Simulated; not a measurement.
# AmO2, PBE: a self-consistent calculation at fixed positions

Program: an electronic-structure code (development build), plane waves with its own PAW datasets. The cell matches entry 9008998 of the Crystallography Open Database, at 1.042 times its volume per atom.

## Input

Lengths are in Å, energies in eV and positions fractional. Keys for the starting density, mixing and convergence are left out.

```yaml
crystal:
  lattice:
    - [0.0, 2.725516, 2.725516]
    - [2.725516, 0.0, 2.725516]
    - [2.725516, 2.725516, 0.0]
  atoms:
    - { symbol: Am, position: [0.0, 0.0, 0.0] }
    - { symbol: O, position: [0.25, 0.25, 0.25] }
    - { symbol: O, position: [0.75, 0.75, 0.75] }
kpoints:
  mp_grid: { grid: [6, 6, 6], shift: [0.0, 0.0, 0.0] }
magnetization:
  spin_polarized: false
scf:
  occupations: { method: fermi_dirac }
  lower_state_search: "off"
hamiltonian:
  pseudopotentials: { kind: paw }
  xc: pbe
basis:
  ecutwfc: 420
```

## Result

- Free energy: -16750.8647 eV per cell, -5583.6216 eV per atom (its zero depends on the PAW datasets)
- Energy extrapolated to zero smearing: -16750.6390 eV per cell
- Valence electrons: 29
- k-points at the start of the run: 16
- Spin: not polarised

Electrons near each atom are the smooth valence density's integral over a sphere (radii in Å: Am 1.40, O 0.95). The spheres may overlap, only waves up to 11 Å⁻¹ are summed, and the values aren't ionic charges.

| Atom | Electrons |
|---|---|
| Am 1 | 14.37 |
| O 2 | 5.65 |
| O 3 | 5.65 |

Long-wave Fourier components of the smooth valence density, as the integral over the cell of the density times exp(-iG·r), in electrons:

| h k l | d, Å | Re | Im |
|---|---|---|---|
| 0 0 1 | 3.147 | 9.02 | 0.00 |
| 0 1 0 | 3.147 | 9.02 | 0.00 |
| 1 0 0 | 3.147 | 9.02 | 0.00 |
| 1 1 1 | 3.147 | 9.02 | 0.00 |
| 0 1 1 | 2.725 | -0.82 | 0.00 |
| 1 0 1 | 2.725 | -0.82 | 0.00 |
| 1 1 0 | 2.725 | -0.82 | 0.00 |
| 0 1 -1 | 1.927 | 9.88 | 0.00 |
| 1 0 -1 | 1.927 | 9.88 | 0.00 |
| 1 1 2 | 1.927 | 9.88 | 0.00 |
| 1 2 1 | 1.927 | 9.88 | 0.00 |
| 1 -1 0 | 1.927 | 9.88 | 0.00 |
| 2 1 1 | 1.927 | 9.88 | 0.00 |
| 1 1 -1 | 1.643 | 2.74 | 0.00 |

This state isn't known to be the ground state.
